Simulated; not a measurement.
# Ru2K2O8, PBE: a self-consistent calculation at fixed positions

Program: an electronic-structure code (development build), plane waves with its own PAW datasets. The cell is a slab in vacuum. It was generated, and needn't be a real material.

## Input

Lengths are in Å, energies in eV and positions fractional. Keys for the starting density, mixing and convergence are left out.

```yaml
crystal:
  lattice:
    - [5.620978, 0.0, 0.0]
    - [2.961039, 7.1929, 0.0]
    - [0.0, 0.0, 19.75581235]
  atoms:
    - { symbol: Ru, position: [0.070134, 0.877855, 0.46682018] }
    - { symbol: Ru, position: [0.350076, 0.289644, 0.53146249] }
    - { symbol: K, position: [0.643413, 0.70263, 0.59862431] }
    - { symbol: K, position: [0.780322, 0.450738, 0.4013757] }
    - { symbol: O, position: [0.382679, 0.714304, 0.4814253] }
    - { symbol: O, position: [0.335854, 0.084326, 0.57814762] }
    - { symbol: O, position: [0.865755, 0.790483, 0.41627599] }
    - { symbol: O, position: [0.489453, 0.246376, 0.44985372] }
    - { symbol: O, position: [0.030245, 0.447232, 0.52147694] }
    - { symbol: O, position: [0.075509, 0.073636, 0.42080377] }
    - { symbol: O, position: [0.548532, 0.373156, 0.58384406] }
    - { symbol: O, position: [0.926424, 0.908071, 0.55156068] }
kpoints:
  mp_grid: { grid: [4, 3, 1], shift: [0.0, 0.5, 0.0] }
magnetization:
  spin_polarized: false
scf:
  occupations: { method: fermi_dirac }
hamiltonian:
  pseudopotentials: { kind: paw }
  xc: pbe
basis:
  ecutwfc: 420
```

## Result

- Free energy: -19364.8529 eV per cell, -1613.7377 eV per atom (its zero depends on the PAW datasets)
- Energy extrapolated to zero smearing: -19364.6681 eV per cell
- Valence electrons: 98
- k-points at the start of the run: 7
- Spin: not polarised

Electrons near each atom are the smooth valence density's integral over a sphere (radii in Å: Ru 1.40, K 1.40, O 0.95). The spheres may overlap, only waves up to 11 Å⁻¹ are summed, and the values aren't ionic charges.

| Atom | Electrons |
|---|---|
| Ru 1 | 16.29 |
| Ru 2 | 16.31 |
| K 3 | 7.81 |
| K 4 | 7.80 |
| O 5 | 5.62 |
| O 6 | 5.48 |
| O 7 | 5.51 |
| O 8 | 5.58 |
| O 9 | 5.62 |
| O 10 | 5.57 |
| O 11 | 5.53 |
| O 12 | 5.51 |

Long-wave Fourier components of the smooth valence density, as its integral over the cell times exp(-iG·r), in electrons:

| h k l | d, Å | Re | Im |
|---|---|---|---|
| 0 0 1 | 19.756 | -89.3 | -0.02 |
| 0 0 2 | 9.878 | 66.3 | 0.02 |
| 0 1 0 | 7.193 | 3.05 | -1.82 |
| 0 1 1 | 6.759 | -1.15 | 0.23 |
| 0 1 -1 | 6.759 | -5.85 | 3.93 |
| 0 0 3 | 6.585 | -36.6 | 0.02 |
| 0 1 2 | 5.815 | -0.85 | 1.25 |
| 0 1 -2 | 5.815 | 9.62 | -6.44 |
| 1 1 0 | 5.272 | 2.41 | 7.78 |
| 1 0 0 | 5.198 | 2.30 | -7.61 |
| 1 1 1 | 5.094 | -4.37 | -16.0 |
| 1 1 -1 | 5.094 | -1.00 | -2.27 |
| 1 0 1 | 5.027 | 0.09 | -1.31 |
| 1 0 -1 | 5.027 | -5.44 | 20.2 |

This state isn't known to be the ground state.
